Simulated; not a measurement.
# Ba2O6Ce2, PBE: a self-consistent calculation at fixed positions

Program: an electronic-structure code (development build), plane waves with its own PAW datasets. The cell matches entry 1521063 of the Crystallography Open Database, at 0.985 times its volume per atom.

## Input

Lengths are in Å, energies in eV and positions fractional. Keys for the starting density, mixing and convergence are left out.

```yaml
crystal:
  lattice:
    - [6.22048308, 0.0, 0.0]
    - [3.09989298, 5.39305555, 0.0]
    - [3.09989298, 1.79369501, 5.08603151]
  atoms:
    - { symbol: Ba, position: [0.25, 0.25, 0.25] }
    - { symbol: Ba, position: [0.75, 0.75, 0.75] }
    - { symbol: O, position: [0.79914, 0.70086, 0.25] }
    - { symbol: O, position: [0.25, 0.79914, 0.70086] }
    - { symbol: O, position: [0.70086, 0.25, 0.79914] }
    - { symbol: O, position: [0.20086, 0.29914, 0.75] }
    - { symbol: O, position: [0.75, 0.20086, 0.29914] }
    - { symbol: O, position: [0.29914, 0.75, 0.20086] }
    - { symbol: Ce, position: [0.0, 0.0, 0.0] }
    - { symbol: Ce, position: [0.5, 0.5, 0.5] }
kpoints:
  mp_grid: { grid: [4, 4, 4], shift: [0.5, 0.5, 0.5] }
magnetization:
  spin_polarized: true
scf:
  occupations: { method: fermi_dirac }
hamiltonian:
  pseudopotentials: { kind: paw }
  xc: pbe
basis:
  ecutwfc: 420
```

## Result

- Free energy: -28471.4910 eV per cell, -2847.1491 eV per atom (its zero depends on the PAW datasets)
- Energy extrapolated to zero smearing: -28471.4910 eV per cell
- Valence electrons: 80
- k-points at the start of the run: 10
- Spin: collinear, with every site's spin moment under 0.01 μB

Electrons near each atom are the smooth valence density's integral over a sphere (radii in Å: Ba 1.40, O 0.95, Ce 1.40). The spheres may overlap, only waves up to 11 Å⁻¹ are summed, and the values aren't ionic charges.

| Atom | Electrons |
|---|---|
| Ba 1 | 7.34 |
| Ba 2 | 7.34 |
| O 3 | 5.66 |
| O 4 | 5.66 |
| O 5 | 5.66 |
| O 6 | 5.66 |
| O 7 | 5.66 |
| O 8 | 5.66 |
| Ce 9 | 9.69 |
| Ce 10 | 9.69 |

Long-wave Fourier components of the smooth valence density, as its integral over the cell times exp(-iG·r), in electrons:

| h k l | d, Å | Re | Im |
|---|---|---|---|
| 0 1 1 | 4.402 | 13.0 | 0.00 |
| 1 0 1 | 4.402 | 13.0 | 0.00 |
| 1 1 0 | 4.402 | 13.0 | 0.00 |
| 0 1 -1 | 3.115 | 6.90 | 0.00 |
| 1 0 -1 | 3.115 | 6.90 | 0.00 |
| 1 -1 0 | 3.115 | 6.90 | 0.00 |
| 1 1 2 | 3.110 | 8.62 | 0.00 |
| 2 1 1 | 3.110 | 8.62 | 0.00 |
| 1 2 1 | 3.110 | 8.62 | 0.00 |
| 1 0 2 | 2.655 | -9.90 | 0.00 |
| 0 1 2 | 2.655 | 9.90 | 0.00 |
| 2 0 1 | 2.655 | 9.90 | 0.00 |
| 2 1 0 | 2.655 | -9.90 | 0.00 |
| 0 2 1 | 2.655 | -9.90 | 0.00 |

This state isn't known to be the ground state. An open f shell has many self-consistent states, and a run often ends in a higher one.
